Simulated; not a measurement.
# O3Ge, a composed functional: a self-consistent calculation at fixed positions

Program: an electronic-structure code (development build), plane waves with its own PAW datasets. The system is an isolated atom, molecule or cluster in a periodic box.

## Input

Lengths are in Å, energies in eV and positions fractional. Keys for the starting density, mixing and convergence are left out.

```yaml
crystal:
  lattice:
    - [13.169953, 0.0, 0.0]
    - [0.0, 13.169953, 0.0]
    - [0.0, 0.0, 13.169953]
  atoms:
    - { symbol: O, position: [0.450770544, 0.585267925, 0.5] }
    - { symbol: Ge, position: [0.5, 0.5, 0.5] }
    - { symbol: O, position: [0.598458911, 0.5, 0.5] }
    - { symbol: O, position: [0.450770544, 0.414732075, 0.5] }
kpoints:
  mp_grid: { grid: [1, 1, 1], shift: [0, 0, 0] }
magnetization:
  spin_polarized: false
scf:
  occupations: { method: fermi_dirac }
hamiltonian:
  pseudopotentials: { kind: paw }
  xc: { exchange: pbe, correlation: pbe, exx: { coeff: 0.178 } }
basis:
  ecutwfc: 420
```

## Result

- Free energy: -5968.3136 eV per cell, -1492.0784 eV per atom (its zero depends on the PAW datasets)
- Valence electrons: 32
- k-points at the start of the run: 1
- Spin: not polarised

Electrons near each atom are the smooth valence density's integral over a sphere (radii in Å: O 0.95, Ge 1.40). The spheres may overlap, only waves up to 11 Å⁻¹ are summed, and the values aren't ionic charges.

| Atom | Electrons |
|---|---|
| O 1 | 6.37 |
| Ge 2 | 21.30 |
| O 3 | 6.37 |
| O 4 | 6.37 |

Long-wave Fourier components of the smooth valence density, as its integral over the cell times exp(-iG·r), in electrons:

| h k l | d, Å | Re | Im |
|---|---|---|---|
| 0 0 1 | 13.170 | -31.4 | 0.00 |
| 0 1 0 | 13.170 | -29.6 | 0.00 |
| 1 0 0 | 13.170 | -29.6 | -0.19 |
| 0 1 1 | 9.313 | 29.1 | 0.00 |
| 0 1 -1 | 9.313 | 29.1 | 0.00 |
| 1 0 1 | 9.313 | 29.0 | 0.19 |
| 1 0 -1 | 9.313 | 29.0 | 0.19 |
| 1 1 0 | 9.313 | 27.4 | -0.34 |
| 1 -1 0 | 9.313 | 27.4 | -0.34 |
| 1 1 1 | 7.604 | -26.9 | 0.33 |
| 1 1 -1 | 7.604 | -26.9 | 0.33 |
| 1 -1 1 | 7.604 | -26.9 | 0.33 |
| 1 -1 -1 | 7.604 | -26.9 | 0.33 |
| 0 0 2 | 6.585 | 29.7 | 0.00 |

This state isn't known to be the ground state.
